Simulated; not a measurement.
# V2Sn2O8, r2SCAN +U: a self-consistent calculation at fixed positions

Program: an electronic-structure code (development build), plane waves with its own PAW datasets. The cell is a known structure type with other elements put in, then strained and with its atoms displaced. It was generated, and needn't be a real material.

## Input

Lengths are in Å, energies in eV and positions fractional. Keys for the starting density, mixing and convergence are left out.

```yaml
crystal:
  lattice:
    - [-0.015769, 3.801678, -0.063416]
    - [6.391852, -1.926177, 0.036914]
    - [2.062219, 0.094951, -6.260657]
  atoms:
    - { symbol: V, position: [0.11463, 0.221677, 0.767145] }
    - { symbol: V, position: [0.870818, 0.783089, 0.225388] }
    - { symbol: Sn, position: [0.236962, 0.424822, 0.171699] }
    - { symbol: Sn, position: [0.79384, 0.588524, 0.828881] }
    - { symbol: O, position: [0.116372, 0.274658, 0.464802] }
    - { symbol: O, position: [0.840695, 0.710495, 0.520994] }
    - { symbol: O, position: [0.248202, 0.51214, 0.84576] }
    - { symbol: O, position: [0.749324, 0.477416, 0.141119] }
    - { symbol: O, position: [0.047198, 0.115657, 0.124617] }
    - { symbol: O, position: [0.991741, 0.902329, 0.84758] }
    - { symbol: O, position: [0.632307, 0.273114, 0.78113] }
    - { symbol: O, position: [0.319251, 0.729355, 0.213356] }
kpoints:
  mp_grid: { grid: [5, 3, 3], shift: [0.5, 0.5, 0.5] }
magnetization:
  spin_polarized: false
scf:
  occupations: { method: fermi_dirac }
  lower_state_search: "off"
hamiltonian:
  pseudopotentials: { kind: paw }
  xc: r2scan
  hubbard:
    projectors: all-electron-ortho-atomic
    sites: [{ species: V, l: d, u_eff: 4.23 }]
total_charge: 2
basis:
  ecutwfc: 500
```

## Result

- Free energy: -22467.3588 eV per cell, -1872.2799 eV per atom (its zero depends on the PAW datasets)
- Energy extrapolated to zero smearing: -22467.3582 eV per cell
- Valence electrons: 100
- k-points at the start of the run: 23
- Spin: not polarised

Electrons near each atom are the smooth valence density's integral over a sphere (radii in Å: V 1.40, Sn 1.40, O 0.95). The spheres may overlap, only waves up to 11 Å⁻¹ are summed, and the values aren't ionic charges.

| Atom | Electrons |
|---|---|
| V 1 | 12.45 |
| V 2 | 12.43 |
| Sn 3 | 13.20 |
| Sn 4 | 13.07 |
| O 5 | 5.65 |
| O 6 | 5.62 |
| O 7 | 5.91 |
| O 8 | 5.96 |
| O 9 | 5.57 |
| O 10 | 5.60 |
| O 11 | 5.69 |
| O 12 | 5.72 |

Eigenvalues of the Hubbard occupation matrices (for one spin):

- V 1 3d: 0.21 0.24 0.27 0.33 0.36
- V 2 3d: 0.21 0.26 0.28 0.33 0.35

Long-wave Fourier components of the smooth valence density, as its integral over the cell times exp(-iG·r), in electrons:

| h k l | d, Å | Re | Im |
|---|---|---|---|
| 0 0 1 | 6.260 | 19.2 | 0.51 |
| 0 1 0 | 6.064 | -22.0 | -0.23 |
| 0 1 1 | 5.252 | 5.80 | 0.60 |
| 0 1 -1 | 3.802 | -18.7 | -0.45 |
| 1 -1 0 | 3.645 | 26.9 | -0.66 |
| 1 0 0 | 3.608 | 26.5 | -0.91 |
| 1 0 1 | 3.309 | -3.73 | -0.38 |
| 1 -1 -1 | 3.239 | -5.85 | -1.16 |
| 0 1 2 | 3.221 | 3.40 | -0.37 |
| 0 2 1 | 3.141 | 26.6 | 0.68 |
| 0 0 2 | 3.130 | -28.4 | -0.67 |
| 1 -1 1 | 3.068 | 9.41 | -1.29 |
| 0 2 0 | 3.032 | -12.4 | -0.54 |
| 1 0 -1 | 2.970 | 6.96 | -2.34 |

This state isn't known to be the ground state.
